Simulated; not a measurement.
# F12Sb2Ba, r2SCAN: a self-consistent calculation at fixed positions

Program: an electronic-structure code (development build), plane waves with its own PAW datasets. The cell is a slab in vacuum. It was generated, and needn't be a real material.

## Input

Lengths are in Å, energies in eV and positions fractional. Keys for the starting density, mixing and convergence are left out.

```yaml
crystal:
  lattice:
    - [8.681987, 0.0, 0.0]
    - [-1.313055, -4.945124, 0.0]
    - [0.0, 0.0, 20.52308915]
  atoms:
    - { symbol: F, position: [0.480989, 0.578167, 0.41416767] }
    - { symbol: Sb, position: [0.261327, 0.047662, 0.54404825] }
    - { symbol: Sb, position: [0.850654, 0.830947, 0.4631389] }
    - { symbol: F, position: [0.601456, 0.298984, 0.58583233] }
    - { symbol: F, position: [0.398221, 0.295178, 0.51599771] }
    - { symbol: F, position: [0.952225, 0.129248, 0.46349095] }
    - { symbol: F, position: [0.704004, 0.048681, 0.47527579] }
    - { symbol: F, position: [0.696789, 0.582295, 0.49508456] }
    - { symbol: F, position: [0.138134, 0.758016, 0.5659429] }
    - { symbol: F, position: [0.233562, 0.984473, 0.46040471] }
    - { symbol: F, position: [0.969408, 0.641533, 0.46284264] }
    - { symbol: F, position: [0.126166, 0.235172, 0.55059237] }
    - { symbol: F, position: [0.878557, 0.845185, 0.55468726] }
    - { symbol: Ba, position: [0.858019, 0.364274, 0.55273706] }
    - { symbol: F, position: [0.40568, 0.8423, 0.50986443] }
kpoints:
  mp_grid: { grid: [2, 4, 1], shift: [0.5, 0.5, 0.0] }
magnetization:
  spin_polarized: false
scf:
  occupations: { method: fermi_dirac }
  lower_state_search: "off"
hamiltonian:
  pseudopotentials: { kind: paw }
  xc: r2scan
efield:
  axis: 3
  dipole_correction: true
  amplitude: -0.167
basis:
  ecutwfc: 500
```

## Result

- Free energy: -28663.4820 eV per cell, -1910.8988 eV per atom (its zero depends on the PAW datasets)
- Energy extrapolated to zero smearing: -28663.3918 eV per cell
- Valence electrons: 124
- k-points at the start of the run: 4
- Spin: not polarised

Electrons near each atom are the smooth valence density's integral over a sphere (radii in Å: F 0.96, Sb 1.40, Ba 1.40). The spheres may overlap, only waves up to 11 Å⁻¹ are summed, and the values aren't ionic charges.

| Atom | Electrons |
|---|---|
| F 1 | 6.47 |
| Sb 2 | 16.64 |
| Sb 3 | 17.02 |
| F 4 | 6.71 |
| F 5 | 6.99 |
| F 6 | 7.14 |
| F 7 | 6.81 |
| F 8 | 6.93 |
| F 9 | 6.97 |
| F 10 | 6.91 |
| F 11 | 7.08 |
| F 12 | 6.94 |
| F 13 | 6.89 |
| Ba 14 | 7.64 |
| F 15 | 6.72 |

Long-wave Fourier components of the smooth valence density, as the integral over the cell of the density times exp(-iG·r), in electrons:

| h k l | d, Å | Re | Im |
|---|---|---|---|
| 0 0 1 | 20.523 | -117 | 5.96 |
| 0 0 2 | 10.261 | 98.9 | -10.3 |
| 1 0 0 | 8.391 | 11.9 | 3.45 |
| 1 0 1 | 7.767 | -7.74 | -1.70 |
| 1 0 -1 | 7.767 | -16.0 | -4.73 |
| 0 0 3 | 6.841 | -72.8 | 11.9 |
| 1 0 2 | 6.496 | 3.17 | 0.45 |
| 1 0 -2 | 6.496 | 20.0 | 4.85 |
| 1 0 3 | 5.302 | 2.55 | -0.65 |
| 1 0 -3 | 5.302 | -23.2 | -3.63 |
| 0 0 4 | 5.131 | 44.6 | -10.5 |
| 0 1 0 | 4.945 | 18.3 | 5.46 |
| 1 -1 0 | 4.838 | 17.5 | -23.4 |
| 0 1 1 | 4.808 | -11.0 | -4.13 |

This state isn't known to be the ground state.
